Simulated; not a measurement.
# MnO3La, r2SCAN: a self-consistent calculation at fixed positions

Program: an electronic-structure code (development build), plane waves with its own PAW datasets. The cell is a known structure type with other elements put in, at an estimated volume. It was generated, and needn't be a real material.

## Input

Lengths are in Å, energies in eV and positions fractional. Keys for the starting density, mixing and convergence are left out.

```yaml
crystal:
  lattice:
    - [3.96067128, 0.0, 0.0]
    - [0.0, 3.96067128, 0.0]
    - [0.0, 0.0, 3.96067128]
  atoms:
    - { symbol: Mn, position: [0.0, 0.0, 0.0], spin: 4.0 }
    - { symbol: O, position: [0.5, 0.0, 0.0] }
    - { symbol: O, position: [0.0, 0.5, 0.0] }
    - { symbol: O, position: [0.0, 0.0, 0.5] }
    - { symbol: La, position: [0.5, 0.5, 0.5] }
kpoints:
  mp_grid: { grid: [5, 5, 5], shift: [0.5, 0.5, 0.5] }
magnetization:
  spin_polarized: true
scf:
  occupations: { method: fermi_dirac, width: 0.0151 }
hamiltonian:
  pseudopotentials: { kind: paw }
  xc: r2scan
basis:
  ecutwfc: 500
```

## Result

- Free energy: -11881.4157 eV per cell, -2376.2831 eV per atom (its zero depends on the PAW datasets)
- Energy extrapolated to zero smearing: -11881.4150 eV per cell
- Valence electrons: 44
- k-points at the start of the run: 10
- Spin: collinear
- Total spin moment of the cell: about 4.0 μB

Electrons near each atom are the smooth valence density's integral over a sphere (radii in Å: Mn 1.40, O 0.95, La 1.40). The spheres may overlap, only waves up to 11 Å⁻¹ are summed, and the values aren't ionic charges. The spin moments are the program's own, from other spheres that don't overlap.

| Atom | Electrons | Spin moment, μB |
|---|---|---|
| Mn 1 | 15.18 | 3.39 |
| O 2 | 5.72 | 0.03 |
| O 3 | 5.72 | 0.03 |
| O 4 | 5.72 | 0.03 |
| La 5 | 8.01 | 0.01 |

Long-wave Fourier components of the smooth valence density, as its integral over the cell times exp(-iG·r), in electrons:

| h k l | d, Å | Re | Im |
|---|---|---|---|
| 0 0 1 | 3.961 | 11.2 | 0.00 |
| 0 1 0 | 3.961 | 11.2 | 0.00 |
| 1 0 0 | 3.961 | 11.2 | 0.00 |
| 0 1 1 | 2.801 | 9.00 | 0.00 |
| 0 1 -1 | 2.801 | 9.00 | 0.00 |
| 1 0 1 | 2.801 | 9.00 | 0.00 |
| 1 0 -1 | 2.801 | 9.00 | 0.00 |
| 1 1 0 | 2.801 | 9.00 | 0.00 |
| 1 -1 0 | 2.801 | 9.00 | 0.00 |
| 1 1 1 | 2.287 | -4.53 | 0.00 |
| 1 1 -1 | 2.287 | -4.53 | 0.00 |
| 1 -1 1 | 2.287 | -4.53 | 0.00 |
| 1 -1 -1 | 2.287 | -4.53 | 0.00 |
| 0 0 2 | 1.980 | 17.7 | 0.00 |

This state isn't known to be the ground state.
